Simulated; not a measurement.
# Cu4La4Mg2, a composed functional: a self-consistent calculation at fixed positions

Program: an electronic-structure code (development build), plane waves with its own PAW datasets. The cell is strained, with displaced atoms. It was generated, and needn't be a real material.

## Input

Lengths are in Å, energies in eV and positions fractional. Keys for the starting density, mixing and convergence are left out.

```yaml
crystal:
  lattice:
    - [7.852053, -0.102221, 0.184382]
    - [-0.102221, 7.913509, -0.150464]
    - [0.092253, -0.075282, 4.020433]
  atoms:
    - { symbol: Cu, position: [0.384053, 0.885711, 0.00085] }
    - { symbol: Cu, position: [0.122265, 0.373048, 0.024025] }
    - { symbol: Cu, position: [0.627092, 0.104732, 0.98359] }
    - { symbol: Cu, position: [0.878858, 0.620628, 0.982136] }
    - { symbol: La, position: [0.172724, 0.672849, 0.48474] }
    - { symbol: La, position: [0.31854, 0.163672, 0.488593] }
    - { symbol: La, position: [0.82417, 0.312295, 0.499935] }
    - { symbol: La, position: [0.659248, 0.823819, 0.512956] }
    - { symbol: Mg, position: [0.005609, 0.00239, 0.017268] }
    - { symbol: Mg, position: [0.48606, 0.512223, 0.0543] }
kpoints:
  mp_grid: { grid: [1, 1, 3], shift: [0, 0, 0] }
magnetization:
  spin_polarized: false
scf:
  occupations: { method: fermi_dirac, width: 0.105 }
hamiltonian:
  pseudopotentials: { kind: paw }
  xc: { exchange: pbesol, correlation: pbesol, exx: { coeff: 0.222 } }
basis:
  ecutwfc: 420
```

## Result

The hybrid ran on the mesh above. Its free energy and density were then corrected to a 3×3×5 mesh, by adding the change that a PBEsol run showed between the two meshes.

- Free energy: -54966.4780 eV per cell, -5496.6478 eV per atom (its zero depends on the PAW datasets)
- Valence electrons: 140
- k-points at the start of the run: 2
- Spin: not polarised

Electrons near each atom are the smooth valence density's integral over a sphere (radii in Å: Cu 1.40, La 1.40, Mg 1.40). The spheres may overlap, only waves up to 11 Å⁻¹ are summed, and the values aren't ionic charges.

| Atom | Electrons |
|---|---|
| Cu 1 | 18.59 |
| Cu 2 | 18.47 |
| Cu 3 | 18.55 |
| Cu 4 | 18.42 |
| La 5 | 8.18 |
| La 6 | 8.16 |
| La 7 | 8.16 |
| La 8 | 8.19 |
| Mg 9 | 8.90 |
| Mg 10 | 8.90 |

Long-wave Fourier components of the smooth valence density, as its integral over the cell times exp(-iG·r), in electrons:

| h k l | d, Å | Re | Im |
|---|---|---|---|
| 0 1 0 | 7.907 | 3.30 | 0.90 |
| 1 0 0 | 7.844 | -0.36 | -0.87 |
| 1 -1 0 | 5.639 | -25.6 | 4.45 |
| 1 1 0 | 5.502 | -27.5 | -2.07 |
| 0 0 1 | 4.015 | 56.7 | -3.11 |
| 0 2 0 | 3.954 | 9.04 | -2.26 |
| 2 0 0 | 3.922 | 5.70 | -0.28 |
| 1 0 1 | 3.642 | -5.02 | 0.04 |
| 0 1 -1 | 3.635 | 3.77 | -2.72 |
| 1 -2 0 | 3.566 | -32.5 | 1.07 |
| 2 -1 0 | 3.549 | 27.0 | -5.86 |
| 0 1 1 | 3.528 | -0.09 | 4.37 |
| 1 0 -1 | 3.510 | 5.90 | 0.18 |
| 1 2 0 | 3.496 | 24.2 | -0.52 |

This state isn't known to be the ground state.
